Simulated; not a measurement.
# Be7Pd7, r2SCAN: a self-consistent calculation at fixed positions

Program: an electronic-structure code (development build), plane waves with its own PAW datasets. The cell is a slab in vacuum. It was generated, and needn't be a real material.

## Input

Lengths are in Å, energies in eV and positions fractional. Keys for the starting density, mixing and convergence are left out.

```yaml
crystal:
  lattice:
    - [2.838792, 0.0, 0.0]
    - [0.028559, 2.688451, 0.0]
    - [0.0, 0.0, 35.19653937]
  atoms:
    - { symbol: Be, position: [0.054214, 0.002652, 0.24150102] }
    - { symbol: Be, position: [0.09026, 0.089244, 0.32115431] }
    - { symbol: Be, position: [0.009223, 0.956559, 0.39280455] }
    - { symbol: Be, position: [0.072123, 0.928453, 0.48529906] }
    - { symbol: Be, position: [0.128002, 0.010083, 0.55730554] }
    - { symbol: Be, position: [0.171763, 0.876519, 0.63582343] }
    - { symbol: Be, position: [0.16095, 0.910691, 0.72075975] }
    - { symbol: Pd, position: [0.553825, 0.577824, 0.27963422] }
    - { symbol: Pd, position: [0.498231, 0.47848, 0.35576024] }
    - { symbol: Pd, position: [0.536731, 0.474536, 0.44625684] }
    - { symbol: Pd, position: [0.601818, 0.510564, 0.51698753] }
    - { symbol: Pd, position: [0.592029, 0.540157, 0.60160182] }
    - { symbol: Pd, position: [0.627351, 0.464717, 0.67640994] }
    - { symbol: Pd, position: [0.661523, 0.381334, 0.75849899] }
kpoints:
  mp_grid: { grid: [6, 7, 1], shift: [0.0, 0.5, 0.0] }
magnetization:
  spin_polarized: false
scf:
  occupations: { method: fermi_dirac }
  lower_state_search: "off"
hamiltonian:
  pseudopotentials: { kind: paw }
  xc: r2scan
efield:
  axis: 3
  dipole_correction: true
  amplitude: 0.081
basis:
  ecutwfc: 500
```

## Result

- Free energy: -49556.8905 eV per cell, -3539.7779 eV per atom (its zero depends on the PAW datasets)
- Energy extrapolated to zero smearing: -49556.8178 eV per cell
- Valence electrons: 140
- k-points at the start of the run: 22
- Spin: not polarised

Electrons near each atom are the smooth valence density's integral over a sphere (radii in Å: Be 1.31, Pd 1.40). The spheres may overlap, only waves up to 11 Å⁻¹ are summed, and the values aren't ionic charges.

| Atom | Electrons |
|---|---|
| Be 1 | 1.82 |
| Be 2 | 2.78 |
| Be 3 | 2.07 |
| Be 4 | 2.87 |
| Be 5 | 2.17 |
| Be 6 | 3.04 |
| Be 7 | 2.21 |
| Pd 8 | 17.71 |
| Pd 9 | 17.89 |
| Pd 10 | 17.59 |
| Pd 11 | 17.93 |
| Pd 12 | 17.82 |
| Pd 13 | 17.65 |
| Pd 14 | 17.40 |

Long-wave Fourier components of the smooth valence density, as its integral over the cell times exp(-iG·r), in electrons:

| h k l | d, Å | Re | Im |
|---|---|---|---|
| 0 0 1 | 35.197 | -78.4 | 7.82 |
| 0 0 2 | 17.598 | -14.2 | 1.43 |
| 0 0 3 | 11.732 | 21.8 | -4.52 |
| 0 0 4 | 8.799 | 15.7 | -6.63 |
| 0 0 5 | 7.039 | -14.9 | 2.48 |
| 0 0 6 | 5.866 | -3.82 | 15.3 |
| 0 0 7 | 5.028 | -4.54 | -10.7 |
| 0 0 8 | 4.400 | 14.0 | -6.48 |
| 0 0 9 | 3.911 | 1.80 | -3.84 |
| 0 0 10 | 3.520 | -12.5 | 19.7 |
| 0 0 11 | 3.200 | -0.08 | 11.5 |
| 0 0 12 | 2.933 | 7.91 | -63.0 |
| 1 0 0 | 2.839 | -62.0 | 34.4 |
| 1 0 1 | 2.829 | 20.9 | -13.6 |

This state isn't known to be the ground state.
